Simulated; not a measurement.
# K2AgBr6, LDA: a self-consistent calculation at fixed positions

Program: an electronic-structure code (development build), plane waves with its own PAW datasets. The cell is disordered. It was generated, and needn't be a real material.

## Input

Lengths are in Å, energies in eV and positions fractional. Keys for the starting density, mixing and convergence are left out.

```yaml
crystal:
  lattice:
    - [7.075732, 0.09553, 1.176117]
    - [-0.716227, 6.79441, -0.077002]
    - [-0.593419, -0.109947, 6.28366]
  atoms:
    - { symbol: K, position: [0.282504, 0.988806, 0.838277] }
    - { symbol: K, position: [0.785255, 0.814459, 0.636855] }
    - { symbol: Ag, position: [0.090071, 0.469147, 0.843903] }
    - { symbol: Br, position: [0.188762, 0.692731, 0.342418] }
    - { symbol: Br, position: [0.422563, 0.405743, 0.136745] }
    - { symbol: Br, position: [0.584593, 0.344739, 0.579201] }
    - { symbol: Br, position: [0.490288, 0.010965, 0.30936] }
    - { symbol: Br, position: [0.107781, 0.22972, 0.420358] }
    - { symbol: Br, position: [0.856411, 0.117763, 0.082794] }
kpoints:
  mp_grid: { grid: [3, 3, 3], shift: [0.0, 0.5, 0.5] }
magnetization:
  spin_polarized: false
scf:
  occupations: { method: fermi_dirac }
  lower_state_search: "off"
hamiltonian:
  pseudopotentials: { kind: paw }
  xc: lda
basis:
  ecutwfc: 420
```

## Result

- Free energy: -26615.9505 eV per cell, -2957.3278 eV per atom (its zero depends on the PAW datasets)
- Energy extrapolated to zero smearing: -26615.8146 eV per cell
- Valence electrons: 79
- k-points at the start of the run: 14
- Spin: not polarised

Electrons near each atom are the smooth valence density's integral over a sphere (radii in Å: K 1.40, Ag 1.40, Br 1.40). The spheres may overlap, only waves up to 11 Å⁻¹ are summed, and the values aren't ionic charges.

| Atom | Electrons |
|---|---|
| K 1 | 7.79 |
| K 2 | 7.78 |
| Ag 3 | 17.72 |
| Br 4 | 5.89 |
| Br 5 | 5.89 |
| Br 6 | 5.92 |
| Br 7 | 5.90 |
| Br 8 | 5.90 |
| Br 9 | 5.93 |

Long-wave Fourier components of the smooth valence density, as its integral over the cell times exp(-iG·r), in electrons:

| h k l | d, Å | Re | Im |
|---|---|---|---|
| 1 0 0 | 7.126 | 9.05 | -14.1 |
| 0 1 0 | 6.803 | -5.67 | -8.88 |
| 0 0 1 | 6.296 | 1.91 | 8.85 |
| 1 -1 0 | 5.161 | -8.17 | 7.99 |
| 1 0 1 | 4.888 | 7.80 | 4.52 |
| 1 1 0 | 4.711 | -13.2 | 9.36 |
| 0 1 -1 | 4.650 | -2.40 | 3.88 |
| 0 1 1 | 4.593 | -8.06 | -13.3 |
| 1 0 -1 | 4.565 | 5.34 | -19.2 |
| 1 -1 1 | 4.112 | -7.03 | 4.12 |
| 1 -1 -1 | 3.880 | -7.50 | 9.25 |
| 1 1 1 | 3.841 | -0.82 | -14.5 |
| 1 1 -1 | 3.707 | -2.26 | 15.1 |
| 2 0 0 | 3.563 | 0.28 | -10.2 |

This state isn't known to be the ground state.
